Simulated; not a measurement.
# ScAl, a composed functional: a self-consistent calculation at fixed positions

Program: an electronic-structure code (development build), plane waves with its own PAW datasets. The cell is a known structure type with other elements put in, then strained and with its atoms displaced. It was generated, and needn't be a real material.

## Input

Lengths are in Å, energies in eV and positions fractional. Keys for the starting density, mixing and convergence are left out.

```yaml
crystal:
  lattice:
    - [0.016837, 2.563505, 2.570011]
    - [2.595638, -0.037675, 2.624524]
    - [2.536922, 2.559302, 0.02104]
  atoms:
    - { symbol: Sc, position: [0.995882, 0.015183, 0.975666] }
    - { symbol: Al, position: [0.429129, 0.457811, 0.609324] }
kpoints:
  mp_grid: { grid: [6, 6, 6], shift: [0.0, 0.5, 0.0] }
magnetization:
  spin_polarized: false
scf:
  occupations: { method: cold, width: 0.0194 }
  lower_state_search: "off"
hamiltonian:
  pseudopotentials: { kind: paw }
  xc: { exchange: { rpbe: 0.32, slater: 0.68 }, correlation: lda }
basis:
  ecutwfc: 420
```

## Result

- Free energy: -2636.6891 eV per cell, -1318.3445 eV per atom (its zero depends on the PAW datasets)
- Energy extrapolated to zero smearing: -2636.6891 eV per cell
- Valence electrons: 14
- k-points at the start of the run: 108
- Spin: not polarised

Electrons near each atom are the smooth valence density's integral over a sphere (radii in Å: Sc 1.40, Al 1.40). The spheres may overlap, only waves up to 11 Å⁻¹ are summed, and the values aren't ionic charges.

| Atom | Electrons |
|---|---|
| Sc 1 | 10.03 |
| Al 2 | 2.50 |

Long-wave Fourier components of the smooth valence density, as its integral over the cell times exp(-iG·r), in electrons:

| h k l | d, Å | Re | Im |
|---|---|---|---|
| 0 1 0 | 3.031 | 5.89 | -0.77 |
| 1 1 1 | 2.973 | 5.80 | 0.51 |
| 1 0 0 | 2.947 | 5.85 | -0.06 |
| 0 0 1 | 2.940 | 5.84 | 1.30 |
| 1 1 0 | 2.586 | 5.60 | -0.20 |
| 1 0 1 | 2.580 | 5.60 | 0.90 |
| 0 1 1 | 2.557 | 5.58 | 0.21 |
| 1 2 1 | 1.845 | 3.50 | -0.09 |
| 0 1 -1 | 1.838 | 3.46 | -1.02 |
| 1 -1 0 | 1.831 | 3.47 | 0.41 |
| 2 1 1 | 1.815 | 3.42 | 0.32 |
| 1 1 2 | 1.802 | 3.35 | 0.93 |
| 1 0 -1 | 1.792 | 3.43 | -0.58 |
| 1 2 0 | 1.578 | 2.78 | -0.32 |

This state isn't known to be the ground state.
